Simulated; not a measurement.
# YbSe5As, PBE: a self-consistent calculation at fixed positions

Program: an electronic-structure code (development build), plane waves with its own PAW datasets. The cell is a crystal's, with a point defect. It was generated, and needn't be a real material.

## Input

Lengths are in Å, energies in eV and positions fractional. Keys for the starting density, mixing and convergence are left out.

```yaml
crystal:
  lattice:
    - [3.019207, 5.305361, 0.010421]
    - [-2.983075, 5.2845, 0.02139]
    - [-0.009002, 0.015073, 4.9975]
  atoms:
    - { symbol: Yb, position: [0.021677, 0.984407, 0.991602] }
    - { symbol: Se, position: [0.492497, 0.507744, 0.506365] }
    - { symbol: Se, position: [0.495674, 0.001145, 0.503822] }
    - { symbol: Se, position: [0.997317, 0.503654, 0.528693] }
    - { symbol: Se, position: [0.328054, 0.343082, 0.987777] }
    - { symbol: Se, position: [0.675893, 0.654555, 0.001629] }
    - { symbol: As, position: [0.125123, 0.770754, 0.494507] }
kpoints:
  mp_grid: { grid: [4, 4, 4], shift: [0.5, 0.0, 0.0] }
magnetization:
  spin_polarized: false
scf:
  occupations: { method: fermi_dirac }
  lower_state_search: "off"
hamiltonian:
  pseudopotentials: { kind: paw }
  xc: pbe
basis:
  ecutwfc: 420
```

## Result

- Free energy: -45993.8393 eV per cell, -6570.5485 eV per atom (its zero depends on the PAW datasets)
- Energy extrapolated to zero smearing: -45993.7294 eV per cell
- Valence electrons: 119
- k-points at the start of the run: 32
- Spin: not polarised

Electrons near each atom are the smooth valence density's integral over a sphere (radii in Å: Yb 1.40, Se 1.40, As 1.40). The spheres may overlap, only waves up to 11 Å⁻¹ are summed, and the values aren't ionic charges.

| Atom | Electrons |
|---|---|
| Yb 1 | 21.96 |
| Se 2 | 15.41 |
| Se 3 | 14.72 |
| Se 4 | 15.11 |
| Se 5 | 14.80 |
| Se 6 | 14.76 |
| As 7 | 15.10 |

Long-wave Fourier components of the smooth valence density, as its integral over the cell times exp(-iG·r), in electrons:

| h k l | d, Å | Re | Im |
|---|---|---|---|
| 1 1 0 | 5.295 | 3.64 | 6.98 |
| 1 0 0 | 5.237 | 2.87 | -12.6 |
| 0 1 0 | 5.206 | -7.09 | 15.6 |
| 0 0 1 | 4.997 | -5.71 | 4.84 |
| 1 1 1 | 3.645 | 8.72 | -8.99 |
| 1 1 -1 | 3.623 | 10.0 | -5.59 |
| 0 1 1 | 3.616 | 15.8 | -12.0 |
| 1 0 -1 | 3.616 | 10.3 | 4.65 |
| 1 0 1 | 3.615 | 11.8 | 7.95 |
| 0 1 -1 | 3.594 | 13.6 | -8.26 |
| 2 1 0 | 3.052 | 37.3 | -4.73 |
| 1 2 0 | 3.034 | 22.2 | 10.1 |
| 1 -1 0 | 3.001 | 20.5 | -12.2 |
| 2 2 0 | 2.647 | 36.8 | 8.24 |

This state isn't known to be the ground state.
